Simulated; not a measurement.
# Cr2Li2S4, r2SCAN: a self-consistent calculation at fixed positions

Program: an electronic-structure code (development build), plane waves with its own PAW datasets. The cell is a known structure type with other elements put in, at an estimated volume. It was generated, and needn't be a real material.

## Input

Lengths are in Å, energies in eV and positions fractional. Keys for the starting density, mixing and convergence are left out.

```yaml
crystal:
  lattice:
    - [1.63327348, 2.82891137, 0.0]
    - [-3.26654695, 5.65782274, 0.0]
    - [-1.63327348, 0.94296747, 6.45964758]
  atoms:
    - { symbol: Cr, position: [0.0, 0.0, 0.0] }
    - { symbol: Cr, position: [0.0, 0.5, 0.0] }
    - { symbol: Li, position: [0.5, 0.0, 0.5] }
    - { symbol: Li, position: [0.5, 0.5, 0.5] }
    - { symbol: S, position: [0.274, 0.226, 0.822] }
    - { symbol: S, position: [0.274, 0.726, 0.822] }
    - { symbol: S, position: [0.726, 0.274, 0.178] }
    - { symbol: S, position: [0.726, 0.774, 0.178] }
kpoints:
  mp_grid: { grid: [6, 4, 3], shift: [0.5, 0.0, 0.0] }
magnetization:
  spin_polarized: true
scf:
  occupations: { method: fermi_dirac, width: 0.0129 }
hamiltonian:
  pseudopotentials: { kind: paw }
  xc: r2scan
basis:
  ecutwfc: 500
```

## Result

- Free energy: -10805.9577 eV per cell, -1350.7447 eV per atom (its zero depends on the PAW datasets)
- Energy extrapolated to zero smearing: -10805.9577 eV per cell
- Valence electrons: 58
- k-points at the start of the run: 36 (the crystal's symmetry wasn't imposed)
- Spin: collinear
- Total spin moment of the cell: about 6.0 μB

Electrons near each atom are the smooth valence density's integral over a sphere (radii in Å: Cr 1.40, Li 1.40, S 1.32). The spheres may overlap, only waves up to 11 Å⁻¹ are summed, and the values aren't ionic charges. The spin moments are the program's own, from other spheres that don't overlap.

| Atom | Electrons | Spin moment, μB |
|---|---|---|
| Cr 1 | 14.43 | 2.45 |
| Cr 2 | 14.43 | 2.45 |
| Li 3 | 2.44 | 0.02 |
| Li 4 | 2.44 | 0.02 |
| S 5 | 5.77 | 0.02 |
| S 6 | 5.77 | 0.02 |
| S 7 | 5.77 | 0.02 |
| S 8 | 5.77 | 0.02 |

Long-wave Fourier components of the smooth valence density, as the integral over the cell of the density times exp(-iG·r), in electrons:

| h k l | d, Å | Re | Im |
|---|---|---|---|
| 0 0 1 | 6.460 | 29.1 | 0.00 |
| 0 0 2 | 3.230 | 15.8 | 0.00 |
| 1 0 0 | 2.799 | 13.1 | 0.00 |
| 0 2 1 | 2.799 | 13.1 | 0.00 |
| 1 2 0 | 2.799 | 13.1 | 0.00 |
| 1 0 -1 | 2.716 | 12.5 | 0.00 |
| 0 2 0 | 2.716 | 12.5 | 0.00 |
| 1 2 1 | 2.716 | 12.5 | 0.00 |
| 1 2 -1 | 2.443 | 25.1 | 0.00 |
| 1 0 1 | 2.443 | 25.1 | 0.00 |
| 0 2 2 | 2.443 | 25.1 | 0.00 |
| 1 0 -2 | 2.285 | 8.15 | 0.00 |
| 0 2 -1 | 2.285 | 8.15 | 0.00 |
| 1 2 2 | 2.285 | 8.15 | 0.00 |

This state isn't known to be the ground state.
